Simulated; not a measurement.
# PdAgF6, B3LYP: a self-consistent calculation at fixed positions

Program: an electronic-structure code (development build), plane waves with its own PAW datasets. The cell is a known structure type with other elements put in, at an estimated volume. It was generated, and needn't be a real material.

## Input

Lengths are in Å, energies in eV and positions fractional. Keys for the starting density, mixing and convergence are left out.

```yaml
crystal:
  lattice:
    - [5.125052, 0.0, 0.0]
    - [-2.562526, 4.43843, 0.0]
    - [0.0, -2.95895, 4.854456]
  atoms:
    - { symbol: Pd, position: [0.0, 0.0, 0.0] }
    - { symbol: Ag, position: [0.5, 0.0, 0.5] }
    - { symbol: F, position: [0.2743, 0.1651, 0.7361] }
    - { symbol: F, position: [0.571, 0.8453, 0.7361] }
    - { symbol: F, position: [0.8908, 0.4618, 0.7361] }
    - { symbol: F, position: [0.7257, 0.8349, 0.2639] }
    - { symbol: F, position: [0.429, 0.1547, 0.2639] }
    - { symbol: F, position: [0.1092, 0.5382, 0.2639] }
kpoints:
  mp_grid: { grid: [3, 3, 2], shift: [0, 0, 0] }
magnetization:
  spin_polarized: false
scf:
  occupations: { method: fermi_dirac, width: 0.0642 }
hamiltonian:
  pseudopotentials: { kind: paw }
  xc: b3lyp
basis:
  ecutwfc: 420
```

## Result

The hybrid ran on the mesh above. Its free energy and density were then corrected to a 4×5×4 mesh, by adding the change that a BLYP run showed between the two meshes.

- Free energy: -19444.2124 eV per cell, -2430.5266 eV per atom (its zero depends on the PAW datasets)
- Valence electrons: 79
- k-points at the start of the run: 10
- Spin: not polarised

Electrons near each atom are the smooth valence density's integral over a sphere (radii in Å: Pd 1.40, Ag 1.40, F 0.96). The spheres may overlap, only waves up to 11 Å⁻¹ are summed, and the values aren't ionic charges.

| Atom | Electrons |
|---|---|
| Pd 1 | 16.68 |
| Ag 2 | 18.75 |
| F 3 | 6.67 |
| F 4 | 6.67 |
| F 5 | 6.67 |
| F 6 | 6.67 |
| F 7 | 6.67 |
| F 8 | 6.67 |

Long-wave Fourier components of the smooth valence density, as its integral over the cell times exp(-iG·r), in electrons:

| h k l | d, Å | Re | Im |
|---|---|---|---|
| 0 0 1 | 4.854 | -4.29 | 0.00 |
| 0 1 -1 | 4.246 | -4.43 | 0.00 |
| 1 0 0 | 4.246 | -4.40 | 0.00 |
| 1 -1 0 | 4.246 | -4.41 | 0.00 |
| 0 1 0 | 3.790 | 28.4 | 0.00 |
| 1 0 -1 | 3.790 | 28.4 | 0.00 |
| 1 -1 1 | 3.790 | 28.5 | 0.00 |
| 0 1 -2 | 2.815 | 22.1 | 0.00 |
| 1 0 1 | 2.815 | 22.1 | 0.00 |
| 1 -1 -1 | 2.815 | 22.0 | 0.00 |
| 1 1 -1 | 2.562 | 6.57 | 0.00 |
| 1 -2 1 | 2.562 | 6.58 | 0.00 |
| 2 -1 0 | 2.562 | 6.59 | 0.00 |
| 0 1 1 | 2.435 | 1.64 | 0.00 |

This state isn't known to be the ground state.
